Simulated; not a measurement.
# Cu2Al2S4, PBE: a self-consistent calculation at fixed positions

Program: an electronic-structure code (development build), plane waves with its own PAW datasets. The cell is strained, with displaced atoms. It was generated, and needn't be a real material.

## Input

Lengths are in Å, energies in eV and positions fractional. Keys for the starting density, mixing and convergence are left out.

```yaml
crystal:
  lattice:
    - [-0.079239, 5.31207, 0.048652]
    - [5.370371, -0.079239, -0.036489]
    - [2.681291, 2.568782, -5.219092]
  atoms:
    - { symbol: Cu, position: [0.970245, 0.021365, 0.027112] }
    - { symbol: Cu, position: [0.759246, 0.217261, 0.533245] }
    - { symbol: Al, position: [0.526171, 0.477503, 0.034642] }
    - { symbol: Al, position: [0.230249, 0.744671, 0.539331] }
    - { symbol: S, position: [0.356763, 0.408977, 0.757531] }
    - { symbol: S, position: [0.641651, 0.167191, 0.238116] }
    - { symbol: S, position: [0.863054, 0.850346, 0.745326] }
    - { symbol: S, position: [0.183769, 0.607785, 0.257829] }
kpoints:
  mp_grid: { grid: [4, 4, 4], shift: [0.0, 0.5, 0.0] }
magnetization:
  spin_polarized: false
scf:
  occupations: { method: fermi_dirac }
  lower_state_search: "off"
hamiltonian:
  pseudopotentials: { kind: paw }
  xc: pbe
basis:
  ecutwfc: 420
```

## Result

- Free energy: -17937.9787 eV per cell, -2242.2473 eV per atom (its zero depends on the PAW datasets)
- Energy extrapolated to zero smearing: -17937.9787 eV per cell
- Valence electrons: 68
- k-points at the start of the run: 32
- Spin: not polarised

Electrons near each atom are the smooth valence density's integral over a sphere (radii in Å: Cu 1.40, Al 1.40, S 1.32). The spheres may overlap, only waves up to 11 Å⁻¹ are summed, and the values aren't ionic charges.

| Atom | Electrons |
|---|---|
| Cu 1 | 18.57 |
| Cu 2 | 18.69 |
| Al 3 | 3.07 |
| Al 4 | 2.65 |
| S 5 | 5.54 |
| S 6 | 5.76 |
| S 7 | 5.74 |
| S 8 | 5.51 |

Long-wave Fourier components of the smooth valence density, as the integral over the cell of the density times exp(-iG·r), in electrons:

| h k l | d, Å | Re | Im |
|---|---|---|---|
| 0 0 1 | 5.224 | 0.37 | 0.69 |
| 0 1 1 | 4.801 | 12.3 | 10.0 |
| 1 0 0 | 4.768 | 15.4 | 18.1 |
| 0 1 0 | 4.749 | 16.3 | -17.4 |
| 1 0 1 | 4.699 | 10.2 | -12.7 |
| 1 -1 0 | 3.832 | -0.03 | 10.9 |
| 1 1 1 | 3.721 | -0.23 | -3.61 |
| 1 -1 -1 | 3.123 | 28.7 | -4.64 |
| 1 -1 1 | 3.057 | 28.5 | 5.59 |
| 1 1 0 | 3.035 | 31.5 | 13.6 |
| 1 1 2 | 3.026 | 27.7 | -18.9 |
| 0 1 2 | 2.940 | 10.7 | -21.1 |
| 1 0 -1 | 2.937 | 15.1 | -9.48 |
| 0 1 -1 | 2.904 | 9.77 | 12.7 |

This state isn't known to be the ground state.
